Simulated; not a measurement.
# F6Ga2, a composed functional: a self-consistent calculation at fixed positions

Program: an electronic-structure code (development build), plane waves with its own PAW datasets. The cell is a known structure type with other elements put in, at an estimated volume, with no exact symmetry. It was generated, and needn't be a real material.

## Input

Lengths are in Å, energies in eV and positions fractional. Keys for the starting density, mixing and convergence are left out.

```yaml
crystal:
  lattice:
    - [1.34936502, -4.22070571, -5.77e-05]
    - [-1.62e-05, 2.32588306, -3.77220333]
    - [5.92895605, 4.22049211, -4.252e-05]
  atoms:
    - { symbol: F, position: [0.810266, 0.718909, 0.747268] }
    - { symbol: F, position: [0.228112, 0.333733, 0.729894] }
    - { symbol: F, position: [0.729074, 0.229985, 0.74739] }
    - { symbol: F, position: [0.155351, 0.232301, 0.25839] }
    - { symbol: F, position: [0.753519, 0.680305, 0.262671] }
    - { symbol: F, position: [0.288778, 0.814387, 0.225545] }
    - { symbol: Ga, position: [0.006797, 0.006489, 0.996524] }
    - { symbol: Ga, position: [0.458543, 0.467396, 0.497067] }
kpoints:
  mp_grid: { grid: [5, 5, 3], shift: [0.5, 0.5, 0.5] }
magnetization:
  spin_polarized: false
scf:
  occupations: { method: fermi_dirac }
  lower_state_search: "off"
hamiltonian:
  pseudopotentials: { kind: paw }
  xc: { exchange: rpw86, correlation: lda }
basis:
  ecutwfc: 420
```

## Result

- Free energy: -12638.6545 eV per cell, -1579.8318 eV per atom (its zero depends on the PAW datasets)
- Energy extrapolated to zero smearing: -12638.6116 eV per cell
- Valence electrons: 68
- k-points at the start of the run: 38
- Spin: not polarised

Electrons near each atom are the smooth valence density's integral over a sphere (radii in Å: F 0.96, Ga 1.40). The spheres may overlap, only waves up to 11 Å⁻¹ are summed, and the values aren't ionic charges.

| Atom | Electrons |
|---|---|
| F 1 | 6.63 |
| F 2 | 6.68 |
| F 3 | 6.66 |
| F 4 | 6.67 |
| F 5 | 6.64 |
| F 6 | 6.66 |
| Ga 7 | 11.57 |
| Ga 8 | 11.66 |

Long-wave Fourier components of the smooth valence density, as its integral over the cell times exp(-iG·r), in electrons:

| h k l | d, Å | Re | Im |
|---|---|---|---|
| 0 0 1 | 6.814 | -0.95 | 0.06 |
| 0 1 0 | 3.772 | -2.74 | -2.63 |
| 1 0 0 | 3.772 | 4.64 | -2.15 |
| 1 -1 -1 | 3.772 | -1.02 | -0.03 |
| 0 1 1 | 3.593 | 29.8 | -0.45 |
| 1 -1 0 | 3.593 | 27.6 | 0.06 |
| 1 0 -1 | 3.593 | 28.5 | 0.94 |
| 0 0 2 | 3.407 | -16.0 | -1.34 |
| 0 1 -1 | 3.069 | 9.30 | 5.93 |
| 1 0 1 | 3.069 | 7.49 | 1.93 |
| 1 -1 -2 | 3.068 | 9.35 | -1.73 |
| 0 1 2 | 2.798 | 2.95 | -1.91 |
| 1 -1 1 | 2.798 | -3.06 | -1.83 |
| 1 0 -2 | 2.798 | -0.59 | -4.16 |

This state isn't known to be the ground state.
